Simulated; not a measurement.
# Pb3Nb, PBE: a self-consistent calculation at fixed positions

Program: an electronic-structure code (development build), plane waves with its own PAW datasets. The cell is a known structure type with other elements put in, at an estimated volume. It was generated, and needn't be a real material.

## Input

Lengths are in Å, energies in eV and positions fractional. Keys for the starting density, mixing and convergence are left out.

```yaml
crystal:
  lattice:
    - [0.0, 4.427723, 0.0]
    - [4.427723, 0.0, 0.0]
    - [2.213862, 2.213862, -5.080792]
  atoms:
    - { symbol: Pb, position: [0.5, 0.5, 0.0] }
    - { symbol: Pb, position: [0.75, 0.25, 0.5] }
    - { symbol: Pb, position: [0.25, 0.75, 0.5] }
    - { symbol: Nb, position: [0.0, 0.0, 0.0] }
kpoints:
  mp_grid: { grid: [5, 5, 4], shift: [0.5, 0.5, 0.0] }
magnetization:
  spin_polarized: false
scf:
  occupations: { method: fermi_dirac }
  lower_state_search: "off"
hamiltonian:
  pseudopotentials: { kind: paw }
  xc: pbe
basis:
  ecutwfc: 420
```

## Result

- Free energy: -40269.3861 eV per cell, -10067.3465 eV per atom (its zero depends on the PAW datasets)
- Energy extrapolated to zero smearing: -40269.3128 eV per cell
- Valence electrons: 55
- k-points at the start of the run: 33
- Spin: not polarised

Electrons near each atom are the smooth valence density's integral over a sphere (radii in Å: Pb 1.40, Nb 1.40). The spheres may overlap, only waves up to 11 Å⁻¹ are summed, and the values aren't ionic charges.

| Atom | Electrons |
|---|---|
| Pb 1 | 12.11 |
| Pb 2 | 12.11 |
| Pb 3 | 12.11 |
| Nb 4 | 11.05 |

Long-wave Fourier components of the smooth valence density, as its integral over the cell times exp(-iG·r), in electrons:

| h k l | d, Å | Re | Im |
|---|---|---|---|
| 0 0 1 | 5.081 | -0.84 | 0.00 |
| 0 1 0 | 4.059 | -0.81 | 0.00 |
| 1 0 1 | 4.059 | -0.81 | 0.00 |
| 0 1 1 | 4.059 | -0.81 | 0.00 |
| 1 0 0 | 4.059 | -0.81 | 0.00 |
| 1 1 1 | 3.131 | -0.83 | 0.00 |
| 1 -1 0 | 3.131 | -0.83 | 0.00 |
| 1 0 2 | 2.690 | -0.79 | 0.00 |
| 0 1 2 | 2.690 | -0.79 | 0.00 |
| 0 1 -1 | 2.690 | -0.79 | 0.00 |
| 1 0 -1 | 2.690 | -0.79 | 0.00 |
| 1 -1 1 | 2.665 | 25.4 | 0.00 |
| 1 1 0 | 2.665 | 25.4 | 0.00 |
| 1 1 2 | 2.665 | 25.4 | 0.00 |

This state isn't known to be the ground state.
